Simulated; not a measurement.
# VCl2, a composed functional: a self-consistent calculation at fixed positions

Program: an electronic-structure code (development build), plane waves with its own PAW datasets. The cell is a known structure type with other elements put in, at an estimated volume. It was generated, and needn't be a real material.

## Input

Lengths are in Å, energies in eV and positions fractional. Keys for the starting density, mixing and convergence are left out.

```yaml
crystal:
  lattice:
    - [3.57117665, 0.0, 0.0]
    - [-1.78558833, 3.09273348, 0.0]
    - [0.0, 0.0, 5.89178985]
  atoms:
    - { symbol: V, position: [0.0, 0.0, 0.0], spin: 2.0 }
    - { symbol: Cl, position: [0.33333, 0.66667, 0.25] }
    - { symbol: Cl, position: [0.66667, 0.33333, 0.75] }
kpoints:
  mp_grid: { grid: [4, 4, 2], shift: [0, 0, 0] }
magnetization:
  spin_polarized: true
scf:
  occupations: { method: fermi_dirac, width: 0.0462 }
hamiltonian:
  pseudopotentials: { kind: paw }
  xc: { exchange: pbesol, correlation: pbesol, exx: { coeff: 0.395 } }
basis:
  ecutwfc: 420
```

## Result

The hybrid ran on the mesh above. Its free energy and density were then corrected to a 6×6×3 mesh, by adding the change that a PBEsol run showed between the two meshes.

- Free energy: -5043.4359 eV per cell, -1681.1453 eV per atom (its zero depends on the PAW datasets)
- Valence electrons: 27
- k-points at the start of the run: 8
- Spin: collinear
- Total spin moment of the cell: about 3.0 μB

Electrons near each atom are the smooth valence density's integral over a sphere (radii in Å: V 1.40, Cl 1.28). The spheres may overlap, only waves up to 11 Å⁻¹ are summed, and the values aren't ionic charges. The spin moments are the program's own, from other spheres that don't overlap.

| Atom | Electrons | Spin moment, μB |
|---|---|---|
| V 1 | 11.85 | 2.57 |
| Cl 2 | 6.28 | 0.00 |
| Cl 3 | 6.28 | 0.00 |

Long-wave Fourier components of the smooth valence density, as its integral over the cell times exp(-iG·r), in electrons:

| h k l | d, Å | Re | Im |
|---|---|---|---|
| 0 0 1 | 5.892 | 11.2 | 0.00 |
| 1 0 0 | 3.093 | 4.84 | 0.00 |
| 1 -1 0 | 3.093 | 4.84 | 0.00 |
| 0 1 0 | 3.093 | 4.84 | 0.00 |
| 0 0 2 | 2.946 | 1.44 | 0.00 |
| 0 1 1 | 2.738 | 13.0 | 0.00 |
| 0 1 -1 | 2.738 | 2.51 | 0.00 |
| 1 0 1 | 2.738 | 2.51 | 0.00 |
| 1 0 -1 | 2.738 | 13.0 | 0.00 |
| 1 -1 1 | 2.738 | 13.0 | 0.00 |
| 1 -1 -1 | 2.738 | 2.51 | 0.00 |
| 0 1 2 | 2.133 | 8.05 | 0.00 |
| 0 1 -2 | 2.133 | 7.88 | 0.00 |
| 1 0 2 | 2.133 | 7.88 | 0.00 |

This state isn't known to be the ground state.
